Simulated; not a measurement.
# Be, a composed functional: a self-consistent calculation at fixed positions

Program: an electronic-structure code (development build), plane waves with its own PAW datasets. The cell is a known structure type with other elements put in, at an estimated volume. It was generated, and needn't be a real material.

## Input

Lengths are in Å, energies in eV and positions fractional. Keys for the starting density, mixing and convergence are left out.

```yaml
crystal:
  lattice:
    - [0.0, 1.610542, 1.610542]
    - [1.610542, 0.0, 1.610542]
    - [1.610542, 1.610542, 0.0]
  atoms:
    - { symbol: Be, position: [0.0, 0.0, 0.0] }
kpoints:
  mp_grid: { grid: [6, 6, 6], shift: [0, 0, 0] }
magnetization:
  spin_polarized: false
scf:
  occupations: { method: fermi_dirac }
hamiltonian:
  pseudopotentials: { kind: paw }
  xc:
    exchange: pbe
    correlation: pbe
    exx: [{ coeff: 0.384, omega: 0.837 }, { coeff: 0.047 }]
basis:
  ecutwfc: 420
```

## Result

The hybrid ran on the mesh above. Its free energy and density were then corrected to a 9×9×9 mesh, by adding the change that a PBE run showed between the two meshes.

- Free energy: -92.8027 eV per cell, -92.8027 eV per atom (its zero depends on the PAW datasets)
- Valence electrons: 2
- k-points at the start of the run: 16
- Spin: not polarised

Electrons near each atom are the smooth valence density's integral over a sphere (radii in Å: Be 1.31). The spheres may overlap, only waves up to 11 Å⁻¹ are summed, and the values aren't ionic charges.

| Atom | Electrons |
|---|---|
| Be 1 | 2.26 |

Long-wave Fourier components of the smooth valence density, as its integral over the cell times exp(-iG·r), in electrons:

| h k l | d, Å | Re | Im |
|---|---|---|---|
| 0 1 1 | 1.611 | -0.06 | 0.00 |
| 1 0 1 | 1.611 | -0.06 | 0.00 |
| 1 1 0 | 1.611 | -0.06 | 0.00 |
| 0 1 -1 | 1.139 | -0.03 | 0.00 |
| 1 0 -1 | 1.139 | -0.03 | 0.00 |
| 1 1 2 | 1.139 | -0.03 | 0.00 |
| 1 2 1 | 1.139 | -0.03 | 0.00 |
| 1 -1 0 | 1.139 | -0.03 | 0.00 |
| 2 1 1 | 1.139 | -0.03 | 0.00 |

This state isn't known to be the ground state.
